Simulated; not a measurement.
# O2, a composed functional: a self-consistent calculation at fixed positions

Program: an electronic-structure code (development build), plane waves with its own PAW datasets. The system is an isolated atom, molecule or cluster in a periodic box.

## Input

Lengths are in Å, energies in eV and positions fractional. Keys for the starting density, mixing and convergence are left out.

```yaml
crystal:
  lattice:
    - [11.165577, 0.0, 0.0]
    - [0.0, 11.47052, 0.0]
    - [0.0, 0.0, 10.376931]
  atoms:
    - { symbol: O, position: [0.285811, 0.889324, 0.058832] }
    - { symbol: O, position: [0.381839, 0.834704, 0.165079] }
kpoints:
  mp_grid: { grid: [1, 1, 1], shift: [0.0, 0.0, 0.0] }
magnetization:
  spin_polarized: false
scf:
  occupations: { method: gaussian, width: 0.0212 }
  lower_state_search: "off"
hamiltonian:
  pseudopotentials: { kind: paw }
  xc:
    exchange: { pbe: { weight: 1.0, kappa: 0.547, mu: 0.2065 } }
    correlation: { pbe: { weight: 1.0, beta: 0.0892 } }
basis:
  ecutwfc: 420
```

## Result

- Free energy: -1119.0185 eV per cell, -559.5093 eV per atom (its zero depends on the PAW datasets)
- Energy extrapolated to zero smearing: -1119.0066 eV per cell
- Valence electrons: 12
- k-points at the start of the run: 1
- Spin: not polarised

Electrons near each atom are the smooth valence density's integral over a sphere (radii in Å: O 0.95). The spheres may overlap, only waves up to 11 Å⁻¹ are summed, and the values aren't ionic charges.

| Atom | Electrons |
|---|---|
| O 1 | 5.12 |
| O 2 | 5.12 |

Long-wave Fourier components of the smooth valence density, as its integral over the cell times exp(-iG·r), in electrons:

| h k l | d, Å | Re | Im |
|---|---|---|---|
| 0 1 0 | 11.470 | 7.44 | 8.77 |
| 1 0 0 | 11.166 | -5.60 | -9.63 |
| 0 0 1 | 10.377 | 8.37 | -7.10 |
| 1 1 0 | 8.001 | 3.75 | -10.6 |
| 1 -1 0 | 8.001 | -9.97 | -1.78 |
| 0 1 1 | 7.695 | 11.0 | 1.82 |
| 0 1 -1 | 7.695 | 0.00 | 9.91 |
| 1 0 1 | 7.601 | -8.60 | -3.05 |
| 1 0 -1 | 7.601 | 1.98 | -11.1 |
| 1 1 1 | 6.336 | -3.50 | -9.20 |
| 1 1 -1 | 6.336 | 9.30 | -5.41 |
| 1 -1 1 | 6.336 | -6.62 | 3.84 |
| 1 -1 -1 | 6.336 | -6.92 | -8.38 |
| 0 2 0 | 5.735 | -1.65 | 10.0 |

This state isn't known to be the ground state.
